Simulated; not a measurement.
# YOs2Si2, PBE +U: a self-consistent calculation at fixed positions

Program: an electronic-structure code (development build), plane waves with its own PAW datasets. The cell matches entry 1538234 of the Crystallography Open Database, at 0.992 times its volume per atom.

## Input

Lengths are in Å, energies in eV and positions fractional. Keys for the starting density, mixing and convergence are left out.

```yaml
crystal:
  lattice:
    - [0.0, 4.123669, 0.0]
    - [4.123669, 0.0, 0.0]
    - [2.061834, 2.061834, -4.831655]
  atoms:
    - { symbol: "Y", position: [0.0, 0.0, 0.0] }
    - { symbol: Os, position: [0.75, 0.25, 0.5], spin: 2, spin_axis: [1.0, 0.0, 0.0] }
    - { symbol: Os, position: [0.25, 0.75, 0.5], spin: 2, spin_axis: [-0.5, 0.86602, 0.0] }
    - { symbol: Si, position: [0.375, 0.375, 0.25] }
    - { symbol: Si, position: [0.625, 0.625, 0.75] }
kpoints:
  mp_grid: { grid: [5, 5, 4], shift: [0.5, 0.5, 0.5] }
magnetization:
  noncollinear: true
  spin_orbit: false
scf:
  occupations: { method: methfessel_paxton, width: 0.0215 }
hamiltonian:
  pseudopotentials: { kind: paw }
  xc: pbe
  hubbard:
    projectors: all-electron-ortho-atomic
    sites: [{ species: Os, l: d, u_eff: 2.9 }]
basis:
  ecutwfc: 420
```

## Result

- Free energy: -27887.2883 eV per cell, -5577.4577 eV per atom (its zero depends on the PAW datasets)
- Energy extrapolated to zero smearing: -27887.2883 eV per cell
- Valence electrons: 51
- k-points at the start of the run: 100
- Spin: spinor wavefunctions
- Total spin moment of the cell: about (0.0, 0.1, 0.0) μB

Electrons near each atom are the smooth valence density's integral over a sphere (radii in Å: Y 1.40, Os 1.40, Si 1.40). The spheres may overlap, only waves up to 11 Å⁻¹ are summed, and the values aren't ionic charges. The spin moments are the program's own, under a smooth weight round each atom that overlaps its neighbours', so an atom can show some of a neighbour's spin and they needn't add up to the total.

| Atom | Electrons | Spin moment (x, y, z), μB |
|---|---|---|
| Y 1 | 8.86 | 0.00, 0.00, 0.00 |
| Os 2 | 15.23 | 0.02, 0.03, 0.00 |
| Os 3 | 15.23 | 0.02, 0.03, 0.00 |
| Si 4 | 4.15 | 0.00, 0.00, 0.00 |
| Si 5 | 4.15 | 0.00, 0.00, 0.00 |

Eigenvalues of the Hubbard occupation matrices (spin and orbital together):

- Os 2 5d: 0.62 0.62 0.75 0.75 0.76 0.76 0.76 0.76 0.76 0.82
- Os 3 5d: 0.62 0.62 0.75 0.75 0.76 0.76 0.76 0.76 0.76 0.82

Long-wave Fourier components of the smooth valence density, as its integral over the cell times exp(-iG·r), in electrons:

| h k l | d, Å | Re | Im |
|---|---|---|---|
| 0 0 1 | 4.832 | -17.7 | 0.00 |
| 0 1 0 | 3.793 | 4.06 | 0.00 |
| 0 1 1 | 3.793 | 4.06 | 0.00 |
| 1 0 0 | 3.793 | 4.06 | 0.00 |
| 1 0 1 | 3.793 | 4.06 | 0.00 |
| 1 -1 0 | 2.916 | -10.7 | 0.00 |
| 1 1 1 | 2.916 | -10.7 | 0.00 |
| 0 1 2 | 2.538 | 5.06 | 0.00 |
| 0 1 -1 | 2.538 | 5.06 | 0.00 |
| 1 0 2 | 2.538 | 5.06 | 0.00 |
| 1 0 -1 | 2.538 | 5.06 | 0.00 |
| 1 1 2 | 2.497 | 18.7 | 0.00 |
| 1 -1 1 | 2.497 | 18.7 | 0.00 |
| 1 -1 -1 | 2.497 | 18.7 | 0.00 |

This state isn't known to be the ground state.
